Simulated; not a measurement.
# Tb2N2, r2SCAN +U: a self-consistent calculation at fixed positions

Program: an electronic-structure code (development build), plane waves with its own PAW datasets. The cell matches entry 9008735 of the Crystallography Open Database, at 0.997 times its volume per atom.

## Input

Lengths are in Å, energies in eV and positions fractional. Keys for the starting density, mixing and convergence are left out.

```yaml
crystal:
  lattice:
    - [2.463872, 4.927744, 2.463872]
    - [2.463872, 0.0, 2.463872]
    - [-2.463872, 0.0, 2.463872]
  atoms:
    - { symbol: Tb, position: [0.0, 0.0, 0.0] }
    - { symbol: Tb, position: [0.5, 0.0, 0.5] }
    - { symbol: "N", position: [0.0, 0.5, 0.5] }
    - { symbol: "N", position: [0.5, 0.5, 0.0] }
kpoints:
  mp_grid: { grid: [4, 6, 5], shift: [0.5, 0.5, 0.0] }
magnetization:
  spin_polarized: true
scf:
  occupations: { method: fermi_dirac, width: 0.0574 }
hamiltonian:
  pseudopotentials: { kind: paw }
  xc: r2scan
  hubbard:
    projectors: all-electron-ortho-atomic
    sites: [{ species: Tb, l: f, u_eff: 4.27 }]
    double_counting: amf
basis:
  ecutwfc: 500
```

## Result

- Free energy: -20699.3863 eV per cell, -5174.8466 eV per atom (its zero depends on the PAW datasets)
- Energy extrapolated to zero smearing: -20699.3863 eV per cell
- Valence electrons: 48
- k-points at the start of the run: 60 (the crystal's symmetry wasn't imposed)
- Spin: collinear, with every site's spin moment under 0.01 μB

Electrons near each atom are the smooth valence density's integral over a sphere (radii in Å: Tb 1.40, N 1.02). The spheres may overlap, only waves up to 11 Å⁻¹ are summed, and the values aren't ionic charges.

| Atom | Electrons |
|---|---|
| Tb 1 | 16.82 |
| Tb 2 | 16.82 |
| N 3 | 4.87 |
| N 4 | 4.87 |

Long-wave Fourier components of the smooth valence density, as its integral over the cell times exp(-iG·r), in electrons:

| h k l | d, Å | Re | Im |
|---|---|---|---|
| 0 1 0 | 2.845 | 15.3 | 0.00 |
| 1 0 1 | 2.845 | 15.3 | 0.00 |
| 1 0 -1 | 2.845 | 15.3 | 0.00 |
| 2 1 0 | 2.845 | 15.3 | 0.00 |
| 1 1 1 | 2.464 | 25.2 | 0.00 |
| 1 1 -1 | 2.464 | 25.2 | 0.00 |
| 2 0 0 | 2.464 | 25.2 | 0.00 |
| 1 -1 1 | 1.742 | 15.2 | 0.00 |
| 0 0 2 | 1.742 | 15.2 | 0.00 |
| 1 -1 -1 | 1.742 | 15.2 | 0.00 |
| 2 2 0 | 1.742 | 15.3 | 0.00 |
| 3 1 1 | 1.742 | 15.2 | 0.00 |
| 3 1 -1 | 1.742 | 15.2 | 0.00 |
| 1 1 2 | 1.558 | -0.02 | 0.00 |

A later search on this cell and these settings reached a lower state, so the state above isn't the ground state. An open f shell has many self-consistent states, and a run often ends in a higher one.
